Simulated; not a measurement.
# NZnLi, PBE: a self-consistent calculation at fixed positions

Program: an electronic-structure code (development build), plane waves with its own PAW datasets. The cell matches entry 1528616 of the Crystallography Open Database, at 1.046 times its volume per atom.

## Input

Lengths are in Å, energies in eV and positions fractional. Keys for the starting density, mixing and convergence are left out.

```yaml
crystal:
  lattice:
    - [0.0, 2.474912, 2.474912]
    - [2.474912, 0.0, 2.474912]
    - [2.474912, 2.474912, 0.0]
  atoms:
    - { symbol: "N", position: [0.0, 0.0, 0.0] }
    - { symbol: Zn, position: [0.75, 0.75, 0.75] }
    - { symbol: Li, position: [0.25, 0.25, 0.25] }
kpoints:
  mp_grid: { grid: [6, 6, 6], shift: [0.0, 0.0, 0.0] }
magnetization:
  spin_polarized: false
scf:
  occupations: { method: fermi_dirac, width: 0.1099 }
  lower_state_search: "off"
hamiltonian:
  pseudopotentials: { kind: paw }
  xc: pbe
basis:
  ecutwfc: 420
```

## Result

- Free energy: -3908.4960 eV per cell, -1302.8320 eV per atom (its zero depends on the PAW datasets)
- Energy extrapolated to zero smearing: -3908.4950 eV per cell
- Valence electrons: 20
- k-points at the start of the run: 16
- Spin: not polarised

Electrons near each atom are the smooth valence density's integral over a sphere (radii in Å: N 1.02, Zn 1.40, Li 1.40). The spheres may overlap, only waves up to 11 Å⁻¹ are summed, and the values aren't ionic charges.

| Atom | Electrons |
|---|---|
| N 1 | 4.79 |
| Zn 2 | 11.62 |
| Li 3 | 3.51 |

Long-wave Fourier components of the smooth valence density, as its integral over the cell times exp(-iG·r), in electrons:

| h k l | d, Å | Re | Im |
|---|---|---|---|
| 0 0 1 | 2.858 | 3.34 | 6.36 |
| 0 1 0 | 2.858 | 3.34 | 6.36 |
| 1 0 0 | 2.858 | 3.34 | 6.36 |
| 1 1 1 | 2.858 | 3.34 | -6.36 |
| 0 1 1 | 2.475 | -6.38 | 0.00 |
| 1 0 1 | 2.475 | -6.38 | 0.00 |
| 1 1 0 | 2.475 | -6.38 | 0.00 |
| 1 2 1 | 1.750 | 8.57 | 0.00 |
| 2 1 1 | 1.750 | 8.57 | 0.00 |
| 0 1 -1 | 1.750 | 8.57 | 0.00 |
| 1 0 -1 | 1.750 | 8.57 | 0.00 |
| 1 1 2 | 1.750 | 8.57 | 0.00 |
| 1 -1 0 | 1.750 | 8.57 | 0.00 |
| 0 1 2 | 1.492 | 0.94 | -3.62 |

This state isn't known to be the ground state.
